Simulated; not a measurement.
# YbF6BiCs2, PBE: a self-consistent calculation at fixed positions

Program: an electronic-structure code (development build), plane waves with its own PAW datasets. The cell is a known structure type with other elements put in, then strained and with its atoms displaced. It was generated, and needn't be a real material.

## Input

Lengths are in Å, energies in eV and positions fractional. Keys for the starting density, mixing and convergence are left out.

```yaml
crystal:
  lattice:
    - [-0.006913, 4.819622, 4.82534]
    - [4.806287, 0.007881, 4.810546]
    - [4.825167, 4.823709, -0.011]
  atoms:
    - { symbol: Yb, position: [0.517256, 0.489191, 0.508115] }
    - { symbol: F, position: [0.804078, 0.253793, 0.228923] }
    - { symbol: F, position: [0.276555, 0.813867, 0.152719] }
    - { symbol: F, position: [0.282971, 0.764247, 0.772556] }
    - { symbol: F, position: [0.806851, 0.22593, 0.757926] }
    - { symbol: F, position: [0.22212, 0.246018, 0.771757] }
    - { symbol: F, position: [0.78609, 0.771059, 0.215345] }
    - { symbol: Bi, position: [0.97247, 0.049823, 0.967439] }
    - { symbol: Cs, position: [0.187904, 0.250348, 0.273752] }
    - { symbol: Cs, position: [0.731765, 0.77804, 0.760483] }
kpoints:
  mp_grid: { grid: [3, 3, 3], shift: [0.0, 0.5, 0.0] }
magnetization:
  spin_polarized: false
scf:
  occupations: { method: fermi_dirac }
  lower_state_search: "off"
hamiltonian:
  pseudopotentials: { kind: paw }
  xc: pbe
basis:
  ecutwfc: 420
```

## Result

- Free energy: -42389.4711 eV per cell, -4238.9471 eV per atom (its zero depends on the PAW datasets)
- Energy extrapolated to zero smearing: -42389.4260 eV per cell
- Valence electrons: 99
- k-points at the start of the run: 14
- Spin: not polarised

Electrons near each atom are the smooth valence density's integral over a sphere (radii in Å: Yb 1.40, F 0.96, Bi 1.40, Cs 1.40). The spheres may overlap, only waves up to 11 Å⁻¹ are summed, and the values aren't ionic charges.

| Atom | Electrons |
|---|---|
| Yb 1 | 21.96 |
| F 2 | 6.69 |
| F 3 | 6.66 |
| F 4 | 6.66 |
| F 5 | 6.87 |
| F 6 | 6.70 |
| F 7 | 6.68 |
| Bi 8 | 13.15 |
| Cs 9 | 6.70 |
| Cs 10 | 6.69 |

Long-wave Fourier components of the smooth valence density, as its integral over the cell times exp(-iG·r), in electrons:

| h k l | d, Å | Re | Im |
|---|---|---|---|
| 0 0 1 | 5.579 | -1.41 | 4.64 |
| 1 0 0 | 5.572 | -2.74 | 3.92 |
| 1 1 1 | 5.562 | -6.61 | 1.72 |
| 0 1 0 | 5.550 | -3.37 | -5.47 |
| 1 1 0 | 4.823 | 31.9 | -12.2 |
| 0 1 1 | 4.819 | 33.0 | 3.98 |
| 1 0 1 | 4.818 | 32.8 | -4.43 |
| 1 0 -1 | 3.418 | 21.2 | -0.78 |
| 1 1 2 | 3.411 | 24.2 | 1.36 |
| 2 1 1 | 3.410 | 20.6 | -1.21 |
| 0 1 -1 | 3.407 | 24.2 | 2.27 |
| 1 -1 0 | 3.403 | 21.6 | 7.80 |
| 1 2 1 | 3.400 | 22.5 | 0.02 |
| 1 1 -1 | 2.912 | -6.46 | -5.59 |

This state isn't known to be the ground state.
